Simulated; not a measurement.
# Se4Na4K4, r2SCAN: a self-consistent calculation at fixed positions

Program: an electronic-structure code (development build), plane waves with its own PAW datasets. The cell is a known structure type with other elements put in, at an estimated volume, with no exact symmetry. It was generated, and needn't be a real material.

## Input

Lengths are in Å, energies in eV and positions fractional. Keys for the starting density, mixing and convergence are left out.

```yaml
crystal:
  lattice:
    - [7.97308319, -0.00805566, 0.00112924]
    - [-0.00481294, 4.76645123, -0.00401045]
    - [0.00121168, -0.00720153, 8.57056894]
  atoms:
    - { symbol: Se, position: [0.2179, 0.254707, 0.406952] }
    - { symbol: Se, position: [0.266436, 0.780221, 0.896683] }
    - { symbol: Se, position: [0.729458, 0.282645, 0.116954] }
    - { symbol: Se, position: [0.77278, 0.771669, 0.619673] }
    - { symbol: Na, position: [0.360394, 0.267326, 0.079936] }
    - { symbol: Na, position: [0.120792, 0.737781, 0.553962] }
    - { symbol: Na, position: [0.87445, 0.267528, 0.43317] }
    - { symbol: Na, position: [0.67063, 0.748386, 0.946421] }
    - { symbol: K, position: [0.465549, 0.228641, 0.694662] }
    - { symbol: K, position: [0.029604, 0.76164, 0.207825] }
    - { symbol: K, position: [0.971409, 0.2888, 0.800367] }
    - { symbol: K, position: [0.51462, 0.717346, 0.295645] }
kpoints:
  mp_grid: { grid: [3, 4, 2], shift: [0.0, 0.0, 0.0] }
magnetization:
  spin_polarized: false
scf:
  occupations: { method: gaussian, width: 0.1948 }
  lower_state_search: "off"
hamiltonian:
  pseudopotentials: { kind: paw }
  xc: r2scan
basis:
  ecutwfc: 500
```

## Result

- Free energy: -34052.0032 eV per cell, -2837.6669 eV per atom (its zero depends on the PAW datasets)
- Energy extrapolated to zero smearing: -34052.0032 eV per cell
- Valence electrons: 136
- k-points at the start of the run: 14
- Spin: not polarised

Electrons near each atom are the smooth valence density's integral over a sphere (radii in Å: Se 1.40, Na 1.40, K 1.40). The spheres may overlap, only waves up to 11 Å⁻¹ are summed, and the values aren't ionic charges.

| Atom | Electrons |
|---|---|
| Se 1 | 15.12 |
| Se 2 | 15.03 |
| Se 3 | 15.09 |
| Se 4 | 15.07 |
| Na 5 | 8.27 |
| Na 6 | 8.35 |
| Na 7 | 8.33 |
| Na 8 | 8.30 |
| K 9 | 7.86 |
| K 10 | 7.85 |
| K 11 | 7.85 |
| K 12 | 7.85 |

Long-wave Fourier components of the smooth valence density, as the integral over the cell of the density times exp(-iG·r), in electrons:

| h k l | d, Å | Re | Im |
|---|---|---|---|
| 0 0 1 | 8.571 | -1.09 | -1.13 |
| 1 0 0 | 7.973 | 4.28 | 0.17 |
| 1 0 1 | 5.838 | -17.5 | 3.31 |
| 1 0 -1 | 5.837 | -15.8 | 1.00 |
| 0 1 0 | 4.766 | -2.71 | 0.06 |
| 0 0 2 | 4.285 | 10.5 | -2.31 |
| 0 1 -1 | 4.169 | 19.4 | -2.77 |
| 0 1 1 | 4.163 | -20.9 | 7.98 |
| 1 -1 0 | 4.095 | 0.92 | -4.25 |
| 1 1 0 | 4.088 | -2.43 | -2.25 |
| 2 0 0 | 3.986 | -30.9 | 0.38 |
| 1 0 2 | 3.775 | 32.9 | 0.23 |
| 1 0 -2 | 3.774 | -27.8 | -8.13 |
| 1 -1 1 | 3.697 | -17.9 | -6.42 |

This state isn't known to be the ground state.
